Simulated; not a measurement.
# BrBi2O4Yb, a composed functional: a self-consistent calculation at fixed positions

Program: an electronic-structure code (development build), plane waves with its own PAW datasets. The cell is strained, with displaced atoms. It was generated, and needn't be a real material.

## Input

Lengths are in Å, energies in eV and positions fractional. Keys for the starting density, mixing and convergence are left out.

```yaml
crystal:
  lattice:
    - [3.896291, -0.033049, -0.050485]
    - [-0.033049, 3.828388, -0.050982]
    - [-0.119757, -0.120934, 9.132613]
  atoms:
    - { symbol: Br, position: [0.01458, 0.008312, 0.499828] }
    - { symbol: Bi, position: [0.493216, 0.504893, 0.734363] }
    - { symbol: Bi, position: [0.510804, 0.488176, 0.270747] }
    - { symbol: O, position: [0.483636, 0.995267, 0.853293] }
    - { symbol: O, position: [0.991425, 0.491279, 0.839423] }
    - { symbol: O, position: [0.494981, 0.982558, 0.153249] }
    - { symbol: O, position: [0.016584, 0.49443, 0.138689] }
    - { symbol: Yb, position: [0.023189, 0.010721, 0.998091] }
kpoints:
  mp_grid: { grid: [5, 5, 2], shift: [0.0, 0.5, 0.0] }
magnetization:
  spin_polarized: false
scf:
  occupations: { method: gaussian, width: 0.0968 }
  lower_state_search: standard
hamiltonian:
  pseudopotentials: { kind: paw }
  xc: { exchange: r2scan, correlation: pbe }
basis:
  ecutwfc: 500
```

## Result

- Free energy: -43694.4566 eV per cell, -5461.8071 eV per atom (its zero depends on the PAW datasets)
- Energy extrapolated to zero smearing: -43694.4329 eV per cell
- Valence electrons: 85
- k-points at the start of the run: 26
- Spin: not polarised

Electrons near each atom are the smooth valence density's integral over a sphere (radii in Å: Br 1.40, Bi 1.40, O 0.95, Yb 1.40). The spheres may overlap, only waves up to 11 Å⁻¹ are summed, and the values aren't ionic charges.

| Atom | Electrons |
|---|---|
| Br 1 | 6.13 |
| Bi 2 | 12.79 |
| Bi 3 | 12.68 |
| O 4 | 5.77 |
| O 5 | 5.77 |
| O 6 | 5.76 |
| O 7 | 5.74 |
| Yb 8 | 22.02 |

Long-wave Fourier components of the smooth valence density, as its integral over the cell times exp(-iG·r), in electrons:

| h k l | d, Å | Re | Im |
|---|---|---|---|
| 0 0 1 | 9.128 | 26.9 | 0.65 |
| 0 0 2 | 4.564 | -3.06 | 0.82 |
| 1 0 0 | 3.895 | 3.14 | -3.79 |
| 0 1 0 | 3.827 | 3.30 | -1.63 |
| 1 0 -1 | 3.617 | 15.5 | -3.63 |
| 0 1 -1 | 3.564 | 16.8 | -0.42 |
| 1 0 1 | 3.549 | 16.9 | -2.15 |
| 0 1 1 | 3.496 | 15.7 | -1.15 |
| 0 0 3 | 3.043 | 1.69 | -0.94 |
| 1 0 -2 | 3.002 | 34.9 | -2.14 |
| 0 1 -2 | 2.972 | 33.5 | -1.44 |
| 1 0 2 | 2.925 | 33.0 | -3.13 |
| 0 1 2 | 2.894 | 33.9 | -0.50 |
| 1 -1 0 | 2.754 | 14.9 | -1.19 |

This state isn't known to be the ground state.
